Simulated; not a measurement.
# Mo2Zn2O8, a composed functional: a self-consistent calculation at fixed positions

Program: an electronic-structure code (development build), plane waves with its own PAW datasets. The cell matches entry 2240887 of the Crystallography Open Database, at 0.992 times its volume per atom.

## Input

Lengths are in Å, energies in eV and positions fractional. Keys for the starting density, mixing and convergence are left out.

```yaml
crystal:
  lattice:
    - [4.686045, 0.0, 0.0]
    - [0.0, 5.723399, 0.0]
    - [-0.026512, 0.0, 4.883471]
  atoms:
    - { symbol: Mo, position: [0.0, 0.8119, 0.25] }
    - { symbol: Mo, position: [0.0, 0.1881, 0.75] }
    - { symbol: Zn, position: [0.5, 0.69182, 0.75] }
    - { symbol: Zn, position: [0.5, 0.30818, 0.25] }
    - { symbol: O, position: [0.2538, 0.6236, 0.4014] }
    - { symbol: O, position: [0.7462, 0.6236, 0.0986] }
    - { symbol: O, position: [0.7462, 0.3764, 0.5986] }
    - { symbol: O, position: [0.2538, 0.3764, 0.9014] }
    - { symbol: O, position: [0.7835, 0.895, 0.5603] }
    - { symbol: O, position: [0.2165, 0.895, 0.9397] }
    - { symbol: O, position: [0.2165, 0.105, 0.4397] }
    - { symbol: O, position: [0.7835, 0.105, 0.0603] }
kpoints:
  mp_grid: { grid: [4, 3, 4], shift: [0.5, 0.5, 0.5] }
magnetization:
  spin_polarized: false
scf:
  occupations: { method: fermi_dirac }
  lower_state_search: "off"
hamiltonian:
  pseudopotentials: { kind: paw }
  xc: { exchange: pbe, correlation: pbe }
basis:
  ecutwfc: 420
```

## Result

- Free energy: -21091.1110 eV per cell, -1757.5926 eV per atom (its zero depends on the PAW datasets)
- Energy extrapolated to zero smearing: -21091.1110 eV per cell
- Valence electrons: 100
- k-points at the start of the run: 16
- Spin: not polarised

Electrons near each atom are the smooth valence density's integral over a sphere (radii in Å: Mo 1.40, Zn 1.40, O 0.95). The spheres may overlap, only waves up to 11 Å⁻¹ are summed, and the values aren't ionic charges.

| Atom | Electrons |
|---|---|
| Mo 1 | 14.05 |
| Mo 2 | 14.05 |
| Zn 3 | 11.50 |
| Zn 4 | 11.50 |
| O 5 | 5.76 |
| O 6 | 5.76 |
| O 7 | 5.76 |
| O 8 | 5.76 |
| O 9 | 5.77 |
| O 10 | 5.77 |
| O 11 | 5.77 |
| O 12 | 5.77 |

Long-wave Fourier components of the smooth valence density, as its integral over the cell times exp(-iG·r), in electrons:

| h k l | d, Å | Re | Im |
|---|---|---|---|
| 0 1 0 | 5.723 | 2.85 | 0.00 |
| 1 0 0 | 4.686 | 4.71 | 0.00 |
| 0 1 1 | 3.715 | 2.96 | 0.00 |
| 0 1 -1 | 3.715 | -2.96 | 0.00 |
| 1 1 0 | 3.626 | 16.7 | 0.00 |
| 1 -1 0 | 3.626 | 16.7 | 0.00 |
| 1 1 -1 | 2.917 | -28.0 | 0.00 |
| 1 -1 -1 | 2.917 | 28.0 | 0.00 |
| 1 1 1 | 2.905 | 27.5 | 0.00 |
| 1 -1 1 | 2.905 | -27.5 | 0.00 |
| 0 2 0 | 2.862 | -17.8 | 0.00 |
| 0 2 1 | 2.469 | 4.01 | 0.00 |
| 0 2 -1 | 2.469 | -4.01 | 0.00 |
| 1 2 0 | 2.442 | 3.39 | 0.00 |

This state isn't known to be the ground state.
